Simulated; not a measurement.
# F8Ag2Sr2, a composed functional: a self-consistent calculation at fixed positions

Program: an electronic-structure code (development build), plane waves with its own PAW datasets. The cell is a known structure type with other elements put in, then strained and with its atoms displaced. It was generated, and needn't be a real material.

## Input

Lengths are in Å, energies in eV and positions fractional. Keys for the starting density, mixing and convergence are left out.

```yaml
crystal:
  lattice:
    - [-0.052686, 5.574723, 0.027773]
    - [5.592915, -0.052686, 0.137535]
    - [2.622974, 2.731306, -6.015004]
  atoms:
    - { symbol: F, position: [0.236381, 0.332184, 0.84196] }
    - { symbol: F, position: [0.08492, 0.192641, 0.340082] }
    - { symbol: F, position: [0.942014, 0.838122, 0.839861] }
    - { symbol: F, position: [0.580492, 0.459326, 0.346605] }
    - { symbol: F, position: [0.52169, 0.927744, 0.665509] }
    - { symbol: F, position: [0.69578, 0.075354, 0.153575] }
    - { symbol: F, position: [0.807976, 0.406733, 0.672902] }
    - { symbol: F, position: [0.159423, 0.776754, 0.144555] }
    - { symbol: Ag, position: [0.00976, 0.006887, 0.002331] }
    - { symbol: Ag, position: [0.758105, 0.250564, 0.516338] }
    - { symbol: Sr, position: [0.503985, 0.491403, 0.009998] }
    - { symbol: Sr, position: [0.24263, 0.735535, 0.510995] }
kpoints:
  mp_grid: { grid: [4, 4, 3], shift: [0.0, 0.5, 0.5] }
magnetization:
  spin_polarized: false
scf:
  occupations: { method: fermi_dirac }
  lower_state_search: "off"
hamiltonian:
  pseudopotentials: { kind: paw }
  xc: { exchange: rpw86, correlation: lda }
basis:
  ecutwfc: 420
```

## Result

- Free energy: -29226.6638 eV per cell, -2435.5553 eV per atom (its zero depends on the PAW datasets)
- Energy extrapolated to zero smearing: -29226.4938 eV per cell
- Valence electrons: 114
- k-points at the start of the run: 24
- Spin: not polarised

Electrons near each atom are the smooth valence density's integral over a sphere (radii in Å: F 0.96, Ag 1.40, Sr 1.40). The spheres may overlap, only waves up to 11 Å⁻¹ are summed, and the values aren't ionic charges.

| Atom | Electrons |
|---|---|
| F 1 | 6.78 |
| F 2 | 6.77 |
| F 3 | 6.79 |
| F 4 | 6.76 |
| F 5 | 6.76 |
| F 6 | 6.81 |
| F 7 | 6.89 |
| F 8 | 6.83 |
| Ag 9 | 19.40 |
| Ag 10 | 19.24 |
| Sr 11 | 7.96 |
| Sr 12 | 7.93 |

Long-wave Fourier components of the smooth valence density, as its integral over the cell times exp(-iG·r), in electrons:

| h k l | d, Å | Re | Im |
|---|---|---|---|
| 0 0 1 | 6.092 | 1.34 | 2.55 |
| 0 1 0 | 5.175 | 11.8 | -15.3 |
| 1 0 0 | 5.089 | 13.8 | 11.4 |
| 1 0 1 | 5.048 | 11.4 | -13.8 |
| 0 1 1 | 4.987 | 13.5 | 12.7 |
| 1 -1 0 | 3.985 | 0.14 | -0.47 |
| 1 1 1 | 3.909 | 1.29 | 0.72 |
| 1 -1 1 | 3.377 | 37.5 | -4.61 |
| 0 1 -1 | 3.364 | 15.9 | 14.8 |
| 1 1 0 | 3.354 | 39.5 | 0.24 |
| 1 0 -1 | 3.299 | 16.3 | -14.8 |
| 1 -1 -1 | 3.294 | 36.4 | 1.65 |
| 1 0 2 | 3.266 | 18.6 | 12.0 |
| 1 1 2 | 3.229 | 36.8 | -6.19 |

This state isn't known to be the ground state.
